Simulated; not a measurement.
# W2Se4, CAM-B3LYP: a self-consistent calculation at fixed positions

Program: an electronic-structure code (development build), plane waves with its own PAW datasets. The cell is strained, with displaced atoms. It was generated, and needn't be a real material.

## Input

Lengths are in Å, energies in eV and positions fractional. Keys for the starting density, mixing and convergence are left out.

```yaml
crystal:
  lattice:
    - [3.323444, 0.01831, -0.065471]
    - [-1.645865, 2.830531, 0.112289]
    - [-0.258532, 0.36274, 12.898069]
  atoms:
    - { symbol: W, position: [0.325474, 0.678681, 0.250345], spin: 1.0 }
    - { symbol: W, position: [0.626608, 0.313733, 0.751364], spin: 1.0 }
    - { symbol: Se, position: [0.33996, 0.671344, 0.622467] }
    - { symbol: Se, position: [0.670727, 0.3496, 0.116511] }
    - { symbol: Se, position: [0.333038, 0.660872, 0.883756] }
    - { symbol: Se, position: [0.669177, 0.355285, 0.375173] }
kpoints:
  mp_grid: { grid: [4, 4, 1], shift: [0, 0, 0] }
magnetization:
  spin_polarized: true
scf:
  occupations: { method: fermi_dirac }
hamiltonian:
  pseudopotentials: { kind: paw }
  xc: cam_b3lyp
basis:
  ecutwfc: 420
```

## Result

The hybrid ran on the mesh above. Its free energy and density were then corrected to a 6×6×2 mesh, by adding the change that a BLYP run showed between the two meshes.

- Free energy: -42754.4723 eV per cell, -7125.7454 eV per atom (its zero depends on the PAW datasets)
- Valence electrons: 92
- k-points at the start of the run: 10
- Spin: collinear, with every site's spin moment under 0.01 μB

Electrons near each atom are the smooth valence density's integral over a sphere (radii in Å: W 1.40, Se 1.40). The spheres may overlap, only waves up to 11 Å⁻¹ are summed, and the values aren't ionic charges.

| Atom | Electrons |
|---|---|
| W 1 | 12.54 |
| W 2 | 12.51 |
| Se 3 | 15.30 |
| Se 4 | 15.21 |
| Se 5 | 15.24 |
| Se 6 | 15.35 |

Long-wave Fourier components of the smooth valence density, as its integral over the cell times exp(-iG·r), in electrons:

| h k l | d, Å | Re | Im |
|---|---|---|---|
| 0 0 1 | 12.875 | 1.06 | -0.18 |
| 0 0 2 | 6.438 | -20.2 | 0.26 |
| 0 0 3 | 4.292 | 2.53 | 0.44 |
| 0 0 4 | 3.219 | -29.2 | -0.93 |
| 1 0 0 | 2.882 | -29.3 | -0.78 |
| 1 -1 0 | 2.850 | -25.6 | -1.57 |
| 0 1 0 | 2.836 | -28.8 | 1.22 |
| 1 -1 -1 | 2.821 | 13.5 | -0.49 |
| 1 0 -1 | 2.816 | -13.9 | 2.09 |
| 1 0 1 | 2.809 | 13.9 | -2.07 |
| 0 1 1 | 2.803 | -12.1 | 1.23 |
| 1 -1 1 | 2.747 | -14.3 | 0.60 |
| 0 1 -1 | 2.737 | 10.9 | -2.27 |
| 1 -1 -2 | 2.669 | 4.73 | 0.50 |

This state isn't known to be the ground state.
